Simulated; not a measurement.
# SrPtSb3, a composed functional: a self-consistent calculation at fixed positions

Program: an electronic-structure code (development build), plane waves with its own PAW datasets. The cell is a known structure type with other elements put in, at an estimated volume. It was generated, and needn't be a real material.

## Input

Lengths are in Å, energies in eV and positions fractional. Keys for the starting density, mixing and convergence are left out.

```yaml
crystal:
  lattice:
    - [0.0, 4.881766, 0.0]
    - [4.881766, 0.0, 0.0]
    - [2.440883, 2.440883, -5.473802]
  atoms:
    - { symbol: Sr, position: [0.0, 0.0, 0.0] }
    - { symbol: Pt, position: [0.6479, 0.6479, 0.7042] }
    - { symbol: Sb, position: [0.4004, 0.4004, 0.1992] }
    - { symbol: Sb, position: [0.7537, 0.2537, 0.4926] }
    - { symbol: Sb, position: [0.2537, 0.7537, 0.4926] }
kpoints:
  mp_grid: { grid: [3, 3, 2], shift: [0, 0, 0] }
magnetization:
  spin_polarized: false
scf:
  occupations: { method: cold, width: 0.1788 }
hamiltonian:
  pseudopotentials: { kind: paw }
  xc:
    exchange: pbe
    correlation: pbe
    exx: { coeff: 0.114, omega: 0.187 }
basis:
  ecutwfc: 420
```

## Result

The hybrid ran on the mesh above. Its free energy and density were then corrected to a 4×4×4 mesh, by adding the change that a PBE run showed between the two meshes.

- Free energy: -35530.7605 eV per cell, -7106.1521 eV per atom (its zero depends on the PAW datasets)
- Valence electrons: 73
- k-points at the start of the run: 8
- Spin: not polarised

Electrons near each atom are the smooth valence density's integral over a sphere (radii in Å: Sr 1.40, Pt 1.40, Sb 1.40). The spheres may overlap, only waves up to 11 Å⁻¹ are summed, and the values aren't ionic charges.

| Atom | Electrons |
|---|---|
| Sr 1 | 7.98 |
| Pt 2 | 17.08 |
| Sb 3 | 13.21 |
| Sb 4 | 13.19 |
| Sb 5 | 13.19 |

Long-wave Fourier components of the smooth valence density, as its integral over the cell times exp(-iG·r), in electrons:

| h k l | d, Å | Re | Im |
|---|---|---|---|
| 0 0 1 | 5.474 | -17.9 | 1.72 |
| 0 1 0 | 4.459 | -11.3 | 4.70 |
| 0 1 1 | 4.459 | -11.3 | -4.69 |
| 1 0 0 | 4.459 | -11.3 | 4.70 |
| 1 0 1 | 4.459 | -11.3 | -4.69 |
| 1 1 1 | 3.452 | 7.65 | 0.00 |
| 1 -1 0 | 3.452 | 7.66 | 0.00 |
| 0 1 -1 | 2.923 | 17.0 | -4.61 |
| 1 0 -1 | 2.923 | 17.0 | -4.61 |
| 0 1 2 | 2.923 | 17.0 | 4.61 |
| 1 0 2 | 2.923 | 17.0 | 4.61 |
| 1 1 0 | 2.920 | 21.4 | -2.76 |
| 1 -1 1 | 2.920 | 21.4 | 2.76 |
| 1 -1 -1 | 2.920 | 21.4 | -2.76 |

This state isn't known to be the ground state.
